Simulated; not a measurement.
# O8H4In4, r2SCAN: a self-consistent calculation at fixed positions

Program: an electronic-structure code (development build), plane waves with its own PAW datasets. The cell is a known structure type with other elements put in, at an estimated volume, with no exact symmetry. It was generated, and needn't be a real material.

## Input

Lengths are in Å, energies in eV and positions fractional. Keys for the starting density, mixing and convergence are left out.

```yaml
crystal:
  lattice:
    - [4.82426695, 0.00034937, -0.0531999]
    - [0.00075747, 10.5606552, -0.03162452]
    - [-0.03494006, -0.00959227, 3.11052402]
  atoms:
    - { symbol: O, position: [0.701972, 0.191839, 0.262799] }
    - { symbol: O, position: [0.277832, 0.802992, 0.759649] }
    - { symbol: O, position: [0.224837, 0.314969, 0.754894] }
    - { symbol: O, position: [0.799071, 0.69793, 0.255705] }
    - { symbol: H, position: [0.415168, 0.085657, 0.251912] }
    - { symbol: H, position: [0.603357, 0.913574, 0.757648] }
    - { symbol: H, position: [0.91219, 0.417563, 0.741604] }
    - { symbol: H, position: [0.107747, 0.58275, 0.259223] }
    - { symbol: In, position: [0.033283, 0.853755, 0.269157] }
    - { symbol: In, position: [0.960866, 0.150762, 0.74655] }
    - { symbol: In, position: [0.564914, 0.641109, 0.754917] }
    - { symbol: In, position: [0.439363, 0.357458, 0.25598] }
    - { symbol: O, position: [0.190502, 0.04664, 0.25289] }
    - { symbol: O, position: [0.819526, 0.945114, 0.743605] }
    - { symbol: O, position: [0.704092, 0.444991, 0.733651] }
    - { symbol: O, position: [0.284703, 0.554922, 0.208871] }
kpoints:
  mp_grid: { grid: [4, 2, 6], shift: [0.5, 0.5, 0.5] }
magnetization:
  spin_polarized: false
scf:
  occupations: { method: fermi_dirac }
  lower_state_search: "off"
hamiltonian:
  pseudopotentials: { kind: paw }
  xc: r2scan
basis:
  ecutwfc: 500
```

## Result

- Free energy: -27061.2565 eV per cell, -1691.3285 eV per atom (its zero depends on the PAW datasets)
- Energy extrapolated to zero smearing: -27061.2565 eV per cell
- Valence electrons: 104
- k-points at the start of the run: 24
- Spin: not polarised

Electrons near each atom are the smooth valence density's integral over a sphere (radii in Å: O 0.95, H 0.66, In 1.40). The spheres may overlap, only waves up to 11 Å⁻¹ are summed, and the values aren't ionic charges.

| Atom | Electrons |
|---|---|
| O 1 | 5.78 |
| O 2 | 5.78 |
| O 3 | 5.88 |
| O 4 | 5.85 |
| H 5 | 0.68 |
| H 6 | 0.77 |
| H 7 | 0.87 |
| H 8 | 1.18 |
| In 9 | 12.11 |
| In 10 | 11.78 |
| In 11 | 11.80 |
| In 12 | 12.09 |
| O 13 | 5.79 |
| O 14 | 5.87 |
| O 15 | 5.88 |
| O 16 | 5.97 |

Long-wave Fourier components of the smooth valence density, as the integral over the cell of the density times exp(-iG·r), in electrons:

| h k l | d, Å | Re | Im |
|---|---|---|---|
| 0 1 0 | 10.560 | -0.90 | 0.32 |
| 0 2 0 | 5.280 | -8.37 | 1.01 |
| 1 0 0 | 4.823 | 2.51 | -0.04 |
| 1 1 0 | 4.388 | 23.4 | 2.30 |
| 1 -1 0 | 4.387 | 26.8 | -1.20 |
| 1 2 0 | 3.561 | 9.90 | -0.30 |
| 1 -2 0 | 3.561 | -10.4 | -1.14 |
| 0 3 0 | 3.520 | -0.08 | -0.17 |
| 0 0 1 | 3.110 | -0.86 | 0.18 |
| 0 1 -1 | 2.988 | -1.98 | 1.49 |
| 0 1 1 | 2.978 | -1.00 | -0.17 |
| 1 3 0 | 2.844 | -19.5 | -0.95 |
| 1 -3 0 | 2.843 | -17.3 | -1.73 |
| 0 2 -1 | 2.687 | -2.92 | -1.35 |

This state isn't known to be the ground state.
